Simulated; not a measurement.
# Sr4Sn7Ag8, a composed functional: a self-consistent calculation at fixed positions

Program: an electronic-structure code (development build), plane waves with its own PAW datasets. The cell is a crystal's, with a point defect. It was generated, and needn't be a real material.

## Input

Lengths are in Å, energies in eV and positions fractional. Keys for the starting density, mixing and convergence are left out.

```yaml
crystal:
  lattice:
    - [2.354714, 7.174745, 5.873351]
    - [9.825449, -0.058693, -0.091773]
    - [2.499318, 2.394568, -5.934488]
  atoms:
    - { symbol: Sr, position: [0.002487, 0.020524, 0.988386] }
    - { symbol: Sr, position: [0.016589, 0.517868, 0.021643] }
    - { symbol: Sr, position: [0.486885, 0.220287, 0.518651] }
    - { symbol: Sr, position: [0.510015, 0.755738, 0.525077] }
    - { symbol: Sn, position: [0.222046, 0.070371, 0.491489] }
    - { symbol: Sn, position: [0.71516, 0.361885, 0.928501] }
    - { symbol: Sn, position: [0.673959, 0.854739, 0.912927] }
    - { symbol: Sn, position: [0.31925, 0.165848, 0.028114] }
    - { symbol: Sn, position: [0.336244, 0.636172, 0.086323] }
    - { symbol: Sn, position: [0.815472, 0.418074, 0.569038] }
    - { symbol: Sn, position: [0.83062, 0.930911, 0.550368] }
    - { symbol: Ag, position: [0.39463, 0.430842, 0.903174] }
    - { symbol: Ag, position: [0.360871, 0.916578, 0.920068] }
    - { symbol: Ag, position: [0.893174, 0.199804, 0.368998] }
    - { symbol: Ag, position: [0.873859, 0.679456, 0.338493] }
    - { symbol: Ag, position: [0.108247, 0.299793, 0.592505] }
    - { symbol: Ag, position: [0.132856, 0.827358, 0.602387] }
    - { symbol: Ag, position: [0.667894, 0.032537, 0.113311] }
    - { symbol: Ag, position: [0.587872, 0.612681, 0.139479] }
kpoints:
  mp_grid: { grid: [2, 2, 3], shift: [0.0, 0.5, 0.5] }
magnetization:
  spin_polarized: false
scf:
  occupations: { method: fermi_dirac, width: 0.0157 }
  lower_state_search: "off"
hamiltonian:
  pseudopotentials: { kind: paw }
  xc: { exchange: r2scan, correlation: pbe }
basis:
  ecutwfc: 500
```

## Result

- Free energy: -117317.2335 eV per cell, -6174.5912 eV per atom (its zero depends on the PAW datasets)
- Energy extrapolated to zero smearing: -117317.2266 eV per cell
- Valence electrons: 290
- k-points at the start of the run: 6
- Spin: not polarised

Electrons near each atom are the smooth valence density's integral over a sphere (radii in Å: Sr 1.40, Sn 1.40, Ag 1.40). The spheres may overlap, only waves up to 11 Å⁻¹ are summed, and the values aren't ionic charges.

| Atom | Electrons |
|---|---|
| Sr 1 | 7.94 |
| Sr 2 | 7.92 |
| Sr 3 | 7.96 |
| Sr 4 | 7.94 |
| Sn 5 | 12.34 |
| Sn 6 | 12.22 |
| Sn 7 | 12.32 |
| Sn 8 | 12.19 |
| Sn 9 | 12.44 |
| Sn 10 | 12.30 |
| Sn 11 | 12.23 |
| Ag 12 | 18.01 |
| Ag 13 | 18.18 |
| Ag 14 | 18.06 |
| Ag 15 | 17.99 |
| Ag 16 | 18.10 |
| Ag 17 | 18.04 |
| Ag 18 | 18.06 |
| Ag 19 | 18.27 |

Long-wave Fourier components of the smooth valence density, as its integral over the cell times exp(-iG·r), in electrons:

| h k l | d, Å | Re | Im |
|---|---|---|---|
| 1 0 0 | 8.882 | -4.36 | 10.1 |
| 0 1 0 | 8.616 | 15.6 | -0.09 |
| 1 1 0 | 7.558 | -0.05 | -25.3 |
| 0 1 1 | 6.462 | -2.49 | 18.8 |
| 0 0 1 | 6.099 | 13.2 | -0.70 |
| 1 0 -1 | 5.907 | -104 | -5.54 |
| 1 -1 -1 | 5.394 | -15.2 | 21.2 |
| 1 -1 0 | 5.362 | 13.2 | 7.05 |
| 1 1 1 | 5.071 | 3.92 | 20.0 |
| 2 1 0 | 4.618 | -15.2 | -7.28 |
| 0 2 1 | 4.566 | -27.6 | -1.98 |
| 1 2 0 | 4.505 | -18.3 | 12.3 |
| 1 1 -1 | 4.477 | 1.24 | 11.0 |
| 1 0 1 | 4.452 | -34.4 | -6.39 |

This state isn't known to be the ground state.
